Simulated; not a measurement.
# Ge2Os2Nd, r2SCAN: a self-consistent calculation at fixed positions

Program: an electronic-structure code (development build), plane waves with its own PAW datasets. The cell is a known structure type with other elements put in, then strained and with its atoms displaced. It was generated, and needn't be a real material.

## Input

Lengths are in Å, energies in eV and positions fractional. Keys for the starting density, mixing and convergence are left out.

```yaml
crystal:
  lattice:
    - [0.163407, 4.106608, 0.001653]
    - [4.358368, 0.163407, 0.213031]
    - [2.008167, 2.133047, -5.029942]
  atoms:
    - { symbol: Ge, position: [0.351913, 0.29908, 0.233825] }
    - { symbol: Ge, position: [0.585299, 0.649048, 0.791649] }
    - { symbol: Os, position: [0.835491, 0.250321, 0.458299] }
    - { symbol: Os, position: [0.195009, 0.738329, 0.498919] }
    - { symbol: Nd, position: [0.068212, 0.014215, 0.97081] }
kpoints:
  mp_grid: { grid: [5, 4, 4], shift: [0.0, 0.0, 0.0] }
magnetization:
  spin_polarized: false
scf:
  occupations: { method: fermi_dirac }
  lower_state_search: standard
hamiltonian:
  pseudopotentials: { kind: paw }
  xc: r2scan
basis:
  ecutwfc: 500
```

## Result

- Free energy: -38741.9402 eV per cell, -7748.3880 eV per atom (its zero depends on the PAW datasets)
- Energy extrapolated to zero smearing: -38741.7633 eV per cell
- Valence electrons: 74
- k-points at the start of the run: 42
- Spin: not polarised

Electrons near each atom are the smooth valence density's integral over a sphere (radii in Å: Ge 1.40, Os 1.40, Nd 1.40). The spheres may overlap, only waves up to 11 Å⁻¹ are summed, and the values aren't ionic charges.

| Atom | Electrons |
|---|---|
| Ge 1 | 14.20 |
| Ge 2 | 13.39 |
| Os 3 | 15.26 |
| Os 4 | 14.97 |
| Nd 5 | 11.64 |

Long-wave Fourier components of the smooth valence density, as its integral over the cell times exp(-iG·r), in electrons:

| h k l | d, Å | Re | Im |
|---|---|---|---|
| 0 0 1 | 5.119 | -11.1 | -1.94 |
| 0 1 0 | 4.138 | -1.99 | -2.48 |
| 0 1 1 | 3.857 | -14.5 | -1.28 |
| 1 0 1 | 3.811 | -15.9 | -4.41 |
| 1 0 0 | 3.798 | 1.35 | -7.63 |
| 1 1 1 | 3.099 | 5.88 | 1.40 |
| 1 -1 0 | 2.869 | 7.53 | 0.70 |
| 0 1 -1 | 2.818 | 23.1 | 1.70 |
| 1 1 0 | 2.732 | 15.1 | -5.53 |
| 1 0 2 | 2.628 | 16.4 | 0.46 |
| 1 0 -1 | 2.616 | 5.02 | 1.41 |
| 1 -1 1 | 2.579 | 16.6 | -0.68 |
| 1 1 2 | 2.576 | 29.9 | 4.31 |
| 0 1 2 | 2.562 | 10.0 | 2.41 |

This state isn't known to be the ground state.
